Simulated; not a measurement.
# NbRu4, a composed functional: a self-consistent calculation at fixed positions

Program: an electronic-structure code (development build), plane waves with its own PAW datasets. The system is an isolated atom, molecule or cluster in a periodic box.

## Input

Lengths are in Å, energies in eV and positions fractional. Keys for the starting density, mixing and convergence are left out.

```yaml
crystal:
  lattice:
    - [16.13342, 0.0, 0.0]
    - [0.0, 16.13342, 0.0]
    - [0.0, 0.0, 16.13342]
  atoms:
    - { symbol: Nb, position: [0.5, 0.5, 0.5] }
    - { symbol: Ru, position: [0.5, 0.357966619, 0.603497657] }
    - { symbol: Ru, position: [0.414713289, 0.5, 0.348710777] }
    - { symbol: Ru, position: [0.329426579, 0.5, 0.5] }
    - { symbol: Ru, position: [0.414713289, 0.357966619, 0.450382005] }
kpoints:
  mp_grid: { grid: [1, 1, 1], shift: [0.0, 0.0, 0.0] }
magnetization:
  spin_polarized: false
scf:
  occupations: { method: methfessel_paxton, width: 0.0193 }
  lower_state_search: "off"
hamiltonian:
  pseudopotentials: { kind: paw }
  xc: { exchange: r2scan, correlation: pbesol }
total_charge: 1
basis:
  ecutwfc: 500
```

## Result

- Free energy: -28136.3464 eV per cell, -5627.2693 eV per atom (its zero depends on the PAW datasets)
- Energy extrapolated to zero smearing: -28136.3464 eV per cell
- Valence electrons: 76
- k-points at the start of the run: 1
- Spin: not polarised

Electrons near each atom are the smooth valence density's integral over a sphere (radii in Å: Nb 1.40, Ru 1.40). The spheres may overlap, only waves up to 11 Å⁻¹ are summed, and the values aren't ionic charges.

| Atom | Electrons |
|---|---|
| Nb 1 | 10.95 |
| Ru 2 | 14.64 |
| Ru 3 | 14.68 |
| Ru 4 | 14.68 |
| Ru 5 | 14.69 |

Long-wave Fourier components of the smooth valence density, as its integral over the cell times exp(-iG·r), in electrons:

| h k l | d, Å | Re | Im |
|---|---|---|---|
| 0 0 1 | 16.133 | -64.2 | -8.06 |
| 0 1 0 | 16.133 | -63.0 | -24.3 |
| 1 0 0 | 16.133 | -62.2 | -29.6 |
| 0 1 1 | 11.408 | 56.6 | 30.5 |
| 0 1 -1 | 11.408 | 49.6 | 11.3 |
| 1 0 1 | 11.408 | 43.2 | 31.0 |
| 1 0 -1 | 11.408 | 60.5 | 20.0 |
| 1 1 0 | 11.408 | 44.4 | 48.3 |
| 1 -1 0 | 11.408 | 56.6 | 4.03 |
| 1 1 1 | 9.315 | -32.5 | -46.8 |
| 1 1 -1 | 9.315 | -40.0 | -35.8 |
| 1 -1 1 | 9.315 | -35.9 | -12.4 |
| 1 -1 -1 | 9.315 | -59.1 | 5.64 |
| 0 0 2 | 8.067 | 37.6 | 8.58 |

This state isn't known to be the ground state.
